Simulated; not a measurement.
# Sn4Pd4Au4, PBE: a self-consistent calculation at fixed positions

Program: an electronic-structure code (development build), plane waves with its own PAW datasets. The cell is a known structure type with other elements put in, then strained and with its atoms displaced. It was generated, and needn't be a real material.

## Input

Lengths are in Å, energies in eV and positions fractional. Keys for the starting density, mixing and convergence are left out.

```yaml
crystal:
  lattice:
    - [7.009371, -0.067906, 0.029909]
    - [-0.042978, 4.468109, 0.000412]
    - [0.03244, 0.000706, 7.600783]
  atoms:
    - { symbol: Sn, position: [0.327579, 0.219508, 0.407834] }
    - { symbol: Sn, position: [0.21766, 0.763871, 0.926861] }
    - { symbol: Sn, position: [0.783589, 0.234608, 0.078435] }
    - { symbol: Sn, position: [0.707832, 0.801157, 0.592766] }
    - { symbol: Pd, position: [0.161469, 0.237613, 0.069457] }
    - { symbol: Pd, position: [0.285665, 0.688761, 0.582992] }
    - { symbol: Pd, position: [0.666818, 0.294647, 0.429122] }
    - { symbol: Pd, position: [0.83694, 0.680573, 0.898598] }
    - { symbol: Au, position: [0.054121, 0.25451, 0.71524] }
    - { symbol: Au, position: [0.485219, 0.762922, 0.196015] }
    - { symbol: Au, position: [0.489565, 0.203437, 0.802865] }
    - { symbol: Au, position: [0.997145, 0.759608, 0.312458] }
kpoints:
  mp_grid: { grid: [3, 4, 3], shift: [0.0, 0.5, 0.5] }
magnetization:
  spin_polarized: false
scf:
  occupations: { method: fermi_dirac }
  lower_state_search: "off"
hamiltonian:
  pseudopotentials: { kind: paw }
  xc: pbe
basis:
  ecutwfc: 420
```

## Result

- Free energy: -104586.1607 eV per cell, -8715.5134 eV per atom (its zero depends on the PAW datasets)
- Energy extrapolated to zero smearing: -104586.0631 eV per cell
- Valence electrons: 204
- k-points at the start of the run: 18
- Spin: not polarised

Electrons near each atom are the smooth valence density's integral over a sphere (radii in Å: Sn 1.40, Pd 1.40, Au 1.40). The spheres may overlap, only waves up to 11 Å⁻¹ are summed, and the values aren't ionic charges.

| Atom | Electrons |
|---|---|
| Sn 1 | 12.43 |
| Sn 2 | 12.45 |
| Sn 3 | 12.31 |
| Sn 4 | 12.33 |
| Pd 5 | 17.46 |
| Pd 6 | 17.39 |
| Pd 7 | 17.48 |
| Pd 8 | 17.42 |
| Au 9 | 17.78 |
| Au 10 | 17.74 |
| Au 11 | 17.74 |
| Au 12 | 17.68 |

Long-wave Fourier components of the smooth valence density, as its integral over the cell times exp(-iG·r), in electrons:

| h k l | d, Å | Re | Im |
|---|---|---|---|
| 0 0 1 | 7.601 | 1.37 | 4.62 |
| 1 0 0 | 7.008 | 0.56 | -8.88 |
| 1 0 1 | 5.174 | 18.4 | 2.94 |
| 1 0 -1 | 5.130 | 11.2 | -4.94 |
| 0 1 0 | 4.468 | -1.25 | -1.58 |
| 0 1 1 | 3.852 | 11.2 | -5.80 |
| 0 1 -1 | 3.851 | -4.94 | -0.46 |
| 1 -1 0 | 3.801 | -4.07 | -8.13 |
| 0 0 2 | 3.800 | 2.81 | 4.84 |
| 1 1 0 | 3.735 | -6.61 | 2.28 |
| 2 0 0 | 3.504 | -10.1 | -6.33 |
| 1 -1 1 | 3.405 | 0.56 | 2.63 |
| 1 -1 -1 | 3.393 | 4.94 | 0.98 |
| 1 1 1 | 3.358 | -15.1 | -27.7 |

This state isn't known to be the ground state.
